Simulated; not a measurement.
# YCl3, r2SCAN: a self-consistent calculation at fixed positions

Program: an electronic-structure code (development build), plane waves with its own PAW datasets. The system is an isolated atom, molecule or cluster in a periodic box.

## Input

Lengths are in Å, energies in eV and positions fractional. Keys for the starting density, mixing and convergence are left out.

```yaml
crystal:
  lattice:
    - [14.009157, 0.0, 0.0]
    - [0.0, 14.153031, 0.0]
    - [0.0, 0.0, 14.97733]
  atoms:
    - { symbol: "Y", position: [0.517170929, 0.445304137, 0.491469934] }
    - { symbol: Cl, position: [0.606898907, 0.610895016, 0.535905449] }
    - { symbol: Cl, position: [0.393101093, 0.497346567, 0.367690014] }
    - { symbol: Cl, position: [0.427995471, 0.389104984, 0.632309986] }
kpoints:
  mp_grid: { grid: [1, 1, 1], shift: [0.0, 0.0, 0.0] }
magnetization:
  spin_polarized: false
scf:
  occupations: { method: fermi_dirac }
  lower_state_search: "off"
hamiltonian:
  pseudopotentials: { kind: paw }
  xc: r2scan
basis:
  ecutwfc: 500
```

## Result

- Free energy: -7117.1536 eV per cell, -1779.2884 eV per atom (its zero depends on the PAW datasets)
- Energy extrapolated to zero smearing: -7117.1536 eV per cell
- Valence electrons: 32
- k-points at the start of the run: 1
- Spin: not polarised

Electrons near each atom are the smooth valence density's integral over a sphere (radii in Å: Y 1.40, Cl 1.28). The spheres may overlap, only waves up to 11 Å⁻¹ are summed, and the values aren't ionic charges.

| Atom | Electrons |
|---|---|
| Y 1 | 8.62 |
| Cl 2 | 6.15 |
| Cl 3 | 6.16 |
| Cl 4 | 6.18 |

Long-wave Fourier components of the smooth valence density, as its integral over the cell times exp(-iG·r), in electrons:

| h k l | d, Å | Re | Im |
|---|---|---|---|
| 0 0 1 | 14.977 | -26.2 | 1.12 |
| 0 1 0 | 14.153 | -27.1 | -3.22 |
| 1 0 0 | 14.009 | -27.1 | -2.14 |
| 0 1 1 | 10.287 | 24.2 | 2.20 |
| 0 1 -1 | 10.287 | 20.1 | 1.32 |
| 1 0 1 | 10.231 | 20.4 | -1.50 |
| 1 0 -1 | 10.231 | 24.2 | 1.17 |
| 1 1 0 | 9.956 | 18.5 | 5.97 |
| 1 -1 0 | 9.956 | 27.5 | -1.22 |
| 1 1 1 | 8.291 | -15.1 | -4.52 |
| 1 1 -1 | 8.291 | -15.5 | -0.75 |
| 1 -1 1 | 8.291 | -18.6 | 3.85 |
| 1 -1 -1 | 8.291 | -26.7 | 0.08 |
| 0 0 2 | 7.489 | 13.4 | -1.99 |

This state isn't known to be the ground state.
